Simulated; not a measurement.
# KO2Rb2, r2SCAN0: a self-consistent calculation at fixed positions

Program: an electronic-structure code (development build), plane waves with its own PAW datasets. The cell is a known structure type with other elements put in, at an estimated volume. It was generated, and needn't be a real material.

## Input

Lengths are in Å, energies in eV and positions fractional. Keys for the starting density, mixing and convergence are left out.

```yaml
crystal:
  lattice:
    - [0.0, 4.326888, 0.0]
    - [4.326888, 0.0, 0.0]
    - [2.163444, 2.163444, -7.442687]
  atoms:
    - { symbol: K, position: [0.0, 0.0, 0.0] }
    - { symbol: O, position: [0.1387, 0.1387, 0.7226] }
    - { symbol: O, position: [0.8613, 0.8613, 0.2774] }
    - { symbol: Rb, position: [0.333, 0.333, 0.334] }
    - { symbol: Rb, position: [0.667, 0.667, 0.666] }
kpoints:
  mp_grid: { grid: [3, 3, 1], shift: [0, 0, 0] }
magnetization:
  spin_polarized: false
scf:
  occupations: { method: fermi_dirac, width: 0.0345 }
hamiltonian:
  pseudopotentials: { kind: paw }
  xc: r2scan0
basis:
  ecutwfc: 500
```

## Result

The hybrid ran on the mesh above. Its free energy and density were then corrected to a 4×4×3 mesh, by adding the change that an r2SCAN run showed between the two meshes.

- Free energy: -9231.3999 eV per cell, -1846.2800 eV per atom (its zero depends on the PAW datasets)
- Valence electrons: 39
- k-points at the start of the run: 4
- Spin: not polarised

Electrons near each atom are the smooth valence density's integral over a sphere (radii in Å: K 1.40, O 0.95, Rb 1.40). The spheres may overlap, only waves up to 11 Å⁻¹ are summed, and the values aren't ionic charges.

| Atom | Electrons |
|---|---|
| K 1 | 8.27 |
| O 2 | 5.53 |
| O 3 | 5.53 |
| Rb 4 | 7.46 |
| Rb 5 | 7.46 |

Long-wave Fourier components of the smooth valence density, as its integral over the cell times exp(-iG·r), in electrons:

| h k l | d, Å | Re | Im |
|---|---|---|---|
| 0 0 1 | 7.443 | -2.04 | 0.00 |
| 0 1 0 | 4.155 | 7.79 | 0.00 |
| 0 1 1 | 4.155 | 7.79 | 0.00 |
| 1 0 0 | 4.155 | 7.79 | 0.00 |
| 1 0 1 | 4.155 | 7.79 | 0.00 |
| 0 0 2 | 3.721 | -9.53 | 0.00 |
| 0 1 2 | 3.261 | 6.32 | 0.00 |
| 0 1 -1 | 3.261 | 6.32 | 0.00 |
| 1 0 2 | 3.261 | 6.32 | 0.00 |
| 1 0 -1 | 3.261 | 6.32 | 0.00 |
| 1 1 1 | 3.060 | 23.1 | 0.00 |
| 1 -1 0 | 3.060 | 23.1 | 0.00 |
| 1 1 0 | 2.830 | -0.54 | 0.00 |
| 1 1 2 | 2.830 | -0.54 | 0.00 |

This state isn't known to be the ground state.
